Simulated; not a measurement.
# CeNi2Si2, PBE: a self-consistent calculation at fixed positions

Program: an electronic-structure code (development build), plane waves with its own PAW datasets. The cell is a known structure type with other elements put in, at an estimated volume. It was generated, and needn't be a real material.

## Input

Lengths are in Å, energies in eV and positions fractional. Keys for the starting density, mixing and convergence are left out.

```yaml
crystal:
  lattice:
    - [0.0, 4.020097, 0.0]
    - [4.020097, 0.0, 0.0]
    - [2.010048, 2.010048, -5.000095]
  atoms:
    - { symbol: Ce, position: [0.0, 0.0, 0.0] }
    - { symbol: Ni, position: [0.75, 0.25, 0.5] }
    - { symbol: Ni, position: [0.25, 0.75, 0.5] }
    - { symbol: Si, position: [0.3758, 0.3758, 0.2484] }
    - { symbol: Si, position: [0.6242, 0.6242, 0.7516] }
kpoints:
  mp_grid: { grid: [5, 5, 4], shift: [0.5, 0.5, 0.0] }
magnetization:
  spin_polarized: false
scf:
  occupations: { method: fermi_dirac }
  lower_state_search: "off"
hamiltonian:
  pseudopotentials: { kind: paw }
  xc: pbe
basis:
  ecutwfc: 420
```

## Result

- Free energy: -19530.7011 eV per cell, -3906.1402 eV per atom (its zero depends on the PAW datasets)
- Energy extrapolated to zero smearing: -19530.5831 eV per cell
- Valence electrons: 56
- k-points at the start of the run: 33
- Spin: not polarised

Electrons near each atom are the smooth valence density's integral over a sphere (radii in Å: Ce 1.40, Ni 1.38, Si 1.40). The spheres may overlap, only waves up to 11 Å⁻¹ are summed, and the values aren't ionic charges.

| Atom | Electrons |
|---|---|
| Ce 1 | 9.33 |
| Ni 2 | 17.78 |
| Ni 3 | 17.78 |
| Si 4 | 3.64 |
| Si 5 | 3.64 |

Long-wave Fourier components of the smooth valence density, as its integral over the cell times exp(-iG·r), in electrons:

| h k l | d, Å | Re | Im |
|---|---|---|---|
| 0 0 1 | 5.000 | -24.0 | 0.00 |
| 0 1 1 | 3.730 | 3.71 | 0.00 |
| 1 0 1 | 3.730 | 3.71 | 0.00 |
| 0 1 0 | 3.730 | 3.71 | 0.00 |
| 1 0 0 | 3.730 | 3.71 | 0.00 |
| 1 1 1 | 2.843 | -20.7 | 0.00 |
| 1 -1 0 | 2.843 | -20.7 | 0.00 |
| 0 1 2 | 2.566 | 4.14 | 0.00 |
| 0 1 -1 | 2.566 | 4.14 | 0.00 |
| 1 0 2 | 2.566 | 4.14 | 0.00 |
| 1 0 -1 | 2.566 | 4.14 | 0.00 |
| 0 0 2 | 2.500 | 26.5 | 0.00 |
| 1 1 0 | 2.471 | 27.4 | 0.00 |
| 1 1 2 | 2.471 | 27.4 | 0.00 |

This state isn't known to be the ground state.
